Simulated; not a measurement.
# OsCd, r2SCAN: a self-consistent calculation at fixed positions

Program: an electronic-structure code (development build), plane waves with its own PAW datasets. The cell is a known structure type with other elements put in, at an estimated volume. It was generated, and needn't be a real material.

## Input

Lengths are in Å, energies in eV and positions fractional. Keys for the starting density, mixing and convergence are left out.

```yaml
crystal:
  lattice:
    - [3.20500967, 0.0, 0.0]
    - [0.0, 3.20500967, 0.0]
    - [0.0, 0.0, 3.22937862]
  atoms:
    - { symbol: Os, position: [0.0, 0.0, 0.0] }
    - { symbol: Cd, position: [0.5, 0.5, 0.5] }
kpoints:
  mp_grid: { grid: [6, 6, 6], shift: [0.0, 0.0, 0.0] }
magnetization:
  spin_polarized: false
scf:
  occupations: { method: fermi_dirac }
  lower_state_search: "off"
hamiltonian:
  pseudopotentials: { kind: paw }
  xc: r2scan
basis:
  ecutwfc: 500
```

## Result

- Free energy: -19663.6897 eV per cell, -9831.8448 eV per atom (its zero depends on the PAW datasets)
- Energy extrapolated to zero smearing: -19663.6303 eV per cell
- Valence electrons: 36
- k-points at the start of the run: 40
- Spin: not polarised

Electrons near each atom are the smooth valence density's integral over a sphere (radii in Å: Os 1.40, Cd 1.40). The spheres may overlap, only waves up to 11 Å⁻¹ are summed, and the values aren't ionic charges.

| Atom | Electrons |
|---|---|
| Os 1 | 14.67 |
| Cd 2 | 19.11 |

Long-wave Fourier components of the smooth valence density, as its integral over the cell times exp(-iG·r), in electrons:

| h k l | d, Å | Re | Im |
|---|---|---|---|
| 0 0 1 | 3.229 | -4.35 | 0.00 |
| 0 1 0 | 3.205 | -4.36 | 0.00 |
| 1 0 0 | 3.205 | -4.36 | 0.00 |
| 0 1 1 | 2.275 | 17.0 | 0.00 |
| 0 1 -1 | 2.275 | 17.0 | 0.00 |
| 1 0 1 | 2.275 | 17.0 | 0.00 |
| 1 0 -1 | 2.275 | 17.0 | 0.00 |
| 1 1 0 | 2.266 | 16.9 | 0.00 |
| 1 -1 0 | 2.266 | 16.9 | 0.00 |
| 1 1 1 | 1.855 | -3.94 | 0.00 |
| 1 1 -1 | 1.855 | -3.94 | 0.00 |
| 1 -1 1 | 1.855 | -3.94 | 0.00 |
| 1 -1 -1 | 1.855 | -3.94 | 0.00 |
| 0 0 2 | 1.615 | 9.93 | 0.00 |

This state isn't known to be the ground state.
